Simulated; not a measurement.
# Gd4Sn2Ge4, a composed functional: a self-consistent calculation at fixed positions

Program: an electronic-structure code (development build), plane waves with its own PAW datasets. The cell is a known structure type with other elements put in, then strained and with its atoms displaced. It was generated, and needn't be a real material.

## Input

Lengths are in Å, energies in eV and positions fractional. Keys for the starting density, mixing and convergence are left out.

```yaml
crystal:
  lattice:
    - [7.040512, 0.188207, -0.090585]
    - [0.188207, 7.562502, -0.058533]
    - [-0.052203, -0.033732, 4.334846]
  atoms:
    - { symbol: Gd, position: [0.16714, 0.71025, 0.592542] }
    - { symbol: Gd, position: [0.306447, 0.202718, 0.456294] }
    - { symbol: Gd, position: [0.823665, 0.311118, 0.44643] }
    - { symbol: Gd, position: [0.683077, 0.84425, 0.526707] }
    - { symbol: Sn, position: [0.995138, 0.994456, 0.947822] }
    - { symbol: Sn, position: [0.512964, 0.470901, 0.996377] }
    - { symbol: Ge, position: [0.350035, 0.892594, 0.974129] }
    - { symbol: Ge, position: [0.123583, 0.382506, 0.029993] }
    - { symbol: Ge, position: [0.644718, 0.125001, 0.92153] }
    - { symbol: Ge, position: [0.877999, 0.610431, 0.004291] }
kpoints:
  mp_grid: { grid: [3, 3, 4], shift: [0.0, 0.0, 0.0] }
magnetization:
  spin_polarized: false
scf:
  occupations: { method: cold, width: 0.0192 }
  lower_state_search: "off"
hamiltonian:
  pseudopotentials: { kind: paw }
  xc:
    exchange: { pbe: { weight: 1.0, kappa: 0.518, mu: 0.1573 } }
    correlation: lda
basis:
  ecutwfc: 420
```

## Result

- Free energy: -66510.1470 eV per cell, -6651.0147 eV per atom (its zero depends on the PAW datasets)
- Energy extrapolated to zero smearing: -66510.1470 eV per cell
- Valence electrons: 156
- k-points at the start of the run: 19
- Spin: not polarised

Electrons near each atom are the smooth valence density's integral over a sphere (radii in Å: Gd 1.40, Sn 1.40, Ge 1.40). The spheres may overlap, only waves up to 11 Å⁻¹ are summed, and the values aren't ionic charges.

| Atom | Electrons |
|---|---|
| Gd 1 | 16.05 |
| Gd 2 | 15.99 |
| Gd 3 | 15.95 |
| Gd 4 | 15.94 |
| Sn 5 | 12.51 |
| Sn 6 | 12.31 |
| Ge 7 | 13.17 |
| Ge 8 | 13.23 |
| Ge 9 | 13.20 |
| Ge 10 | 13.14 |

Long-wave Fourier components of the smooth valence density, as its integral over the cell times exp(-iG·r), in electrons:

| h k l | d, Å | Re | Im |
|---|---|---|---|
| 0 1 0 | 7.554 | 3.65 | -4.77 |
| 1 0 0 | 7.032 | 6.05 | 1.08 |
| 1 1 0 | 5.284 | -8.36 | 4.00 |
| 1 -1 0 | 5.020 | -12.8 | -3.92 |
| 0 0 1 | 4.333 | 14.4 | 10.1 |
| 0 1 -1 | 3.783 | 9.48 | -9.39 |
| 0 2 0 | 3.777 | -10.8 | 11.4 |
| 0 1 1 | 3.736 | -19.1 | 10.1 |
| 1 0 -1 | 3.730 | 0.97 | -0.42 |
| 1 0 1 | 3.650 | 2.07 | -2.59 |
| 2 0 0 | 3.516 | -17.1 | -3.01 |
| 1 2 0 | 3.401 | 0.22 | 2.78 |
| 1 1 -1 | 3.398 | 17.8 | -10.6 |
| 1 1 1 | 3.305 | -4.17 | 7.95 |

This state isn't known to be the ground state.
